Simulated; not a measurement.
# O6Ni3LuBa2, PBE: a self-consistent calculation at fixed positions

Program: an electronic-structure code (development build), plane waves with its own PAW datasets. The cell is a known structure type with other elements put in, then strained and with its atoms displaced. It was generated, and needn't be a real material.

## Input

Lengths are in Å, energies in eV and positions fractional. Keys for the starting density, mixing and convergence are left out.

```yaml
crystal:
  lattice:
    - [3.648021, 0.007482, -0.00315]
    - [0.007482, 3.727409, -0.043022]
    - [-0.009714, -0.132667, 11.613205]
  atoms:
    - { symbol: O, position: [0.982071, 0.018083, 0.152799] }
    - { symbol: O, position: [0.006515, 0.01304, 0.856891] }
    - { symbol: Ni, position: [0.003051, 0.993167, 0.365502] }
    - { symbol: Ni, position: [0.992053, 0.990014, 0.640068] }
    - { symbol: Lu, position: [0.497852, 0.492619, 0.497103] }
    - { symbol: Ba, position: [0.519131, 0.467418, 0.206451] }
    - { symbol: Ba, position: [0.517493, 0.519122, 0.803717] }
    - { symbol: Ni, position: [0.008478, 0.986147, 0.994858] }
    - { symbol: O, position: [0.994912, 0.524822, 0.375871] }
    - { symbol: O, position: [0.526797, 0.015832, 0.379615] }
    - { symbol: O, position: [0.987371, 0.46982, 0.626853] }
    - { symbol: O, position: [0.485439, 0.985312, 0.618242] }
kpoints:
  mp_grid: { grid: [5, 5, 2], shift: [0.0, 0.0, 0.5] }
magnetization:
  spin_polarized: false
scf:
  occupations: { method: fermi_dirac }
  lower_state_search: "off"
hamiltonian:
  pseudopotentials: { kind: paw }
  xc: pbe
basis:
  ecutwfc: 420
```

## Result

- Free energy: -47561.1215 eV per cell, -3963.4268 eV per atom (its zero depends on the PAW datasets)
- Energy extrapolated to zero smearing: -47560.9654 eV per cell
- Valence electrons: 135
- k-points at the start of the run: 25
- Spin: not polarised

Electrons near each atom are the smooth valence density's integral over a sphere (radii in Å: O 0.95, Ni 1.38, Lu 1.40, Ba 1.40). The spheres may overlap, only waves up to 11 Å⁻¹ are summed, and the values aren't ionic charges.

| Atom | Electrons |
|---|---|
| O 1 | 5.65 |
| O 2 | 5.81 |
| Ni 3 | 18.96 |
| Ni 4 | 18.79 |
| Lu 5 | 23.13 |
| Ba 6 | 7.53 |
| Ba 7 | 7.47 |
| Ni 8 | 18.67 |
| O 9 | 5.81 |
| O 10 | 5.83 |
| O 11 | 5.77 |
| O 12 | 5.78 |

Long-wave Fourier components of the smooth valence density, as its integral over the cell times exp(-iG·r), in electrons:

| h k l | d, Å | Re | Im |
|---|---|---|---|
| 0 0 1 | 11.611 | -33.8 | 0.13 |
| 0 0 2 | 5.805 | 19.2 | 2.95 |
| 0 0 3 | 3.870 | 16.9 | 0.67 |
| 0 1 0 | 3.727 | 25.7 | 0.37 |
| 1 0 0 | 3.648 | 25.6 | 1.79 |
| 0 1 -1 | 3.572 | 18.6 | -0.27 |
| 0 1 1 | 3.525 | 15.9 | 1.53 |
| 1 0 -1 | 3.482 | 17.1 | -2.06 |
| 1 0 1 | 3.479 | 18.3 | 0.17 |
| 0 1 -2 | 3.169 | -2.61 | 0.63 |
| 0 1 2 | 3.104 | -5.26 | 0.91 |
| 1 0 -2 | 3.091 | -6.07 | -2.15 |
| 1 0 2 | 3.087 | -4.72 | -1.62 |
| 0 0 4 | 2.903 | -17.6 | 5.48 |

This state isn't known to be the ground state.
